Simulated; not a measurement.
# Li3Zn2As4, a composed functional: a self-consistent calculation at fixed positions

Program: an electronic-structure code (development build), plane waves with its own PAW datasets. The cell is a known structure type with other elements put in, at an estimated volume. It was generated, and needn't be a real material.

## Input

Lengths are in Å, energies in eV and positions fractional. Keys for the starting density, mixing and convergence are left out.

```yaml
crystal:
  lattice:
    - [0.0, 3.895423, 0.0]
    - [7.326222, -1.947711, 0.0]
    - [2.460114, 0.0, -5.754584]
  atoms:
    - { symbol: Li, position: [0.1437, 0.2874, 0.41856] }
    - { symbol: Li, position: [0.8563, 0.7126, 0.58144] }
    - { symbol: Li, position: [0.0, 0.0, 0.0] }
    - { symbol: Zn, position: [0.32838, 0.65676, 0.96341] }
    - { symbol: Zn, position: [0.67162, 0.34324, 0.03659] }
    - { symbol: As, position: [0.20638, 0.41276, 0.83267] }
    - { symbol: As, position: [0.79362, 0.58724, 0.16733] }
    - { symbol: As, position: [0.48895, 0.9779, 0.67972] }
    - { symbol: As, position: [0.51105, 0.0221, 0.32028] }
kpoints:
  mp_grid: { grid: [5, 3, 3], shift: [0.5, 0.5, 0.0] }
magnetization:
  spin_polarized: false
scf:
  occupations: { method: fermi_dirac }
  lower_state_search: "off"
hamiltonian:
  pseudopotentials: { kind: paw }
  xc:
    exchange: { pbe: { weight: 1.0, kappa: 1.018, mu: 0.158 } }
    correlation: pbe
basis:
  ecutwfc: 420
```

## Result

- Free energy: -26502.1923 eV per cell, -2944.6880 eV per atom (its zero depends on the PAW datasets)
- Energy extrapolated to zero smearing: -26502.1187 eV per cell
- Valence electrons: 93
- k-points at the start of the run: 23
- Spin: not polarised

Electrons near each atom are the smooth valence density's integral over a sphere (radii in Å: Li 1.40, Zn 1.40, As 1.40). The spheres may overlap, only waves up to 11 Å⁻¹ are summed, and the values aren't ionic charges.

| Atom | Electrons |
|---|---|
| Li 1 | 2.49 |
| Li 2 | 2.49 |
| Li 3 | 2.57 |
| Zn 4 | 11.98 |
| Zn 5 | 11.98 |
| As 6 | 14.37 |
| As 7 | 14.37 |
| As 8 | 14.32 |
| As 9 | 14.32 |

Long-wave Fourier components of the smooth valence density, as its integral over the cell times exp(-iG·r), in electrons:

| h k l | d, Å | Re | Im |
|---|---|---|---|
| 0 1 0 | 6.737 | -7.11 | 0.00 |
| 0 0 1 | 5.755 | 20.8 | 0.00 |
| 0 1 1 | 5.594 | -27.9 | 0.00 |
| 1 0 0 | 3.742 | -20.8 | 0.00 |
| 1 -1 0 | 3.742 | -20.8 | 0.00 |
| 0 1 -1 | 3.713 | -28.5 | 0.00 |
| 0 2 1 | 3.586 | -24.1 | 0.00 |
| 0 2 0 | 3.368 | 22.1 | 0.00 |
| 1 0 1 | 3.307 | 25.1 | 0.00 |
| 1 -1 -1 | 3.307 | 25.1 | 0.00 |
| 0 1 2 | 3.127 | -3.03 | 0.00 |
| 1 0 -1 | 2.991 | -16.6 | 0.00 |
| 1 -1 1 | 2.991 | -16.6 | 0.00 |
| 1 1 1 | 2.946 | 12.6 | 0.00 |

This state isn't known to be the ground state.
